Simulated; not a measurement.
# Pd4K2C6, a composed functional: a self-consistent calculation at fixed positions

Program: an electronic-structure code (development build), plane waves with its own PAW datasets. The cell is a known structure type with other elements put in, at an estimated volume. It was generated, and needn't be a real material.

## Input

Lengths are in Å, energies in eV and positions fractional. Keys for the starting density, mixing and convergence are left out.

```yaml
crystal:
  lattice:
    - [3.015882, 5.223659, 0.0]
    - [-3.015882, 5.223659, 0.0]
    - [-3.015882, 1.741216, 6.216501]
  atoms:
    - { symbol: Pd, position: [0.0, 0.5, 0.0] }
    - { symbol: Pd, position: [0.5, 0.0, 0.0] }
    - { symbol: Pd, position: [0.5, 0.5, 0.0] }
    - { symbol: Pd, position: [0.0, 0.0, 0.0] }
    - { symbol: K, position: [0.1686, 0.6628, 0.5058] }
    - { symbol: K, position: [0.8314, 0.3372, 0.4942] }
    - { symbol: C, position: [0.1224, 0.7552, 0.8497] }
    - { symbol: C, position: [0.1224, 0.2727, 0.8497] }
    - { symbol: C, position: [0.6049, 0.2727, 0.8497] }
    - { symbol: C, position: [0.8776, 0.2448, 0.1503] }
    - { symbol: C, position: [0.3951, 0.7273, 0.1503] }
    - { symbol: C, position: [0.8776, 0.7273, 0.1503] }
kpoints:
  mp_grid: { grid: [4, 4, 3], shift: [0.0, 0.5, 0.5] }
magnetization:
  spin_polarized: false
scf:
  occupations: { method: fermi_dirac }
  lower_state_search: "off"
hamiltonian:
  pseudopotentials: { kind: paw }
  xc: { exchange: r2scan, correlation: pbe }
basis:
  ecutwfc: 500
```

## Result

- Free energy: -32514.9262 eV per cell, -2709.5772 eV per atom (its zero depends on the PAW datasets)
- Energy extrapolated to zero smearing: -32514.7713 eV per cell
- Valence electrons: 114
- k-points at the start of the run: 16
- Spin: not polarised

Electrons near each atom are the smooth valence density's integral over a sphere (radii in Å: Pd 1.40, K 1.40, C 1.06). The spheres may overlap, only waves up to 11 Å⁻¹ are summed, and the values aren't ionic charges.

| Atom | Electrons |
|---|---|
| Pd 1 | 18.12 |
| Pd 2 | 18.13 |
| Pd 3 | 18.12 |
| Pd 4 | 18.26 |
| K 5 | 7.94 |
| K 6 | 7.94 |
| C 7 | 3.82 |
| C 8 | 3.82 |
| C 9 | 3.82 |
| C 10 | 3.82 |
| C 11 | 3.82 |
| C 12 | 3.82 |

Long-wave Fourier components of the smooth valence density, as its integral over the cell times exp(-iG·r), in electrons:

| h k l | d, Å | Re | Im |
|---|---|---|---|
| 0 0 1 | 6.216 | 61.5 | 0.00 |
| 1 0 0 | 5.030 | 11.1 | 0.00 |
| 1 1 0 | 5.030 | 11.1 | 0.00 |
| 0 1 1 | 5.030 | 11.1 | 0.00 |
| 0 1 0 | 4.557 | -8.68 | 0.00 |
| 1 0 -1 | 4.557 | -8.68 | 0.00 |
| 1 1 1 | 4.557 | -8.68 | 0.00 |
| 0 1 2 | 3.478 | 0.03 | 0.00 |
| 1 0 1 | 3.478 | 0.02 | 0.00 |
| 1 1 -1 | 3.478 | 0.02 | 0.00 |
| 0 0 2 | 3.108 | 52.4 | 0.00 |
| 0 1 -1 | 3.035 | 1.20 | 0.00 |
| 1 0 -2 | 3.035 | 1.18 | 0.00 |
| 1 1 2 | 3.035 | 1.18 | 0.00 |

This state isn't known to be the ground state.
